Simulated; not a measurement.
# Sb4Yb2Mg4, PBE: a self-consistent calculation at fixed positions

Program: an electronic-structure code (development build), plane waves with its own PAW datasets. The cell matches entry 7222677 of the Crystallography Open Database, at 1.003 times its volume per atom.

## Input

Lengths are in Å, energies in eV and positions fractional. Keys for the starting density, mixing and convergence are left out.

```yaml
crystal:
  lattice:
    - [4.65491217, 0.0, 0.0]
    - [-4.65491217, 8.06254814, 0.0]
    - [0.0, 0.0, 7.54796512]
  atoms:
    - { symbol: Sb, position: [0.6667, 0.16665, 0.24529] }
    - { symbol: Sb, position: [0.6667, 0.66665, 0.24529] }
    - { symbol: Sb, position: [0.3333, 0.33335, 0.75471] }
    - { symbol: Sb, position: [0.3333, 0.83335, 0.75471] }
    - { symbol: Yb, position: [0.0, 0.0, 0.0] }
    - { symbol: Yb, position: [0.0, 0.5, 0.0] }
    - { symbol: Mg, position: [0.6667, 0.16665, 0.6317] }
    - { symbol: Mg, position: [0.6667, 0.66665, 0.6317] }
    - { symbol: Mg, position: [0.3333, 0.33335, 0.3683] }
    - { symbol: Mg, position: [0.3333, 0.83335, 0.3683] }
kpoints:
  mp_grid: { grid: [5, 3, 3], shift: [0.5, 0.5, 0.5] }
magnetization:
  spin_polarized: true
scf:
  occupations: { method: cold, width: 0.0474 }
hamiltonian:
  pseudopotentials: { kind: paw }
  xc: pbe
basis:
  ecutwfc: 420
```

## Result

- Free energy: -61230.0020 eV per cell, -6123.0002 eV per atom (its zero depends on the PAW datasets)
- Energy extrapolated to zero smearing: -61230.0020 eV per cell
- Valence electrons: 148
- k-points at the start of the run: 23
- Spin: collinear, with every site's spin moment under 0.01 μB

Electrons near each atom are the smooth valence density's integral over a sphere (radii in Å: Sb 1.40, Yb 1.40, Mg 1.40). The spheres may overlap, only waves up to 11 Å⁻¹ are summed, and the values aren't ionic charges.

| Atom | Electrons |
|---|---|
| Sb 1 | 13.27 |
| Sb 2 | 13.27 |
| Sb 3 | 13.27 |
| Sb 4 | 13.27 |
| Yb 5 | 22.00 |
| Yb 6 | 22.00 |
| Mg 7 | 8.90 |
| Mg 8 | 8.90 |
| Mg 9 | 8.90 |
| Mg 10 | 8.90 |

Long-wave Fourier components of the smooth valence density, as its integral over the cell times exp(-iG·r), in electrons:

| h k l | d, Å | Re | Im |
|---|---|---|---|
| 0 0 1 | 7.548 | 21.1 | 0.00 |
| 0 2 0 | 4.031 | 0.05 | 0.00 |
| 1 0 0 | 4.031 | 0.05 | 0.00 |
| 0 0 2 | 3.774 | -7.93 | 0.00 |
| 0 2 1 | 3.556 | 29.7 | 0.00 |
| 0 2 -1 | 3.556 | 61.5 | 0.00 |
| 1 0 1 | 3.556 | 61.5 | 0.00 |
| 1 0 -1 | 3.556 | 29.7 | 0.00 |
| 1 -2 1 | 3.556 | 29.7 | 0.00 |
| 1 -2 -1 | 3.556 | 61.5 | 0.00 |
| 0 2 2 | 2.755 | 23.8 | 0.00 |
| 0 2 -2 | 2.755 | 74.0 | 0.00 |
| 1 0 2 | 2.755 | 74.0 | 0.00 |
| 1 0 -2 | 2.755 | 23.8 | 0.00 |

This state isn't known to be the ground state.
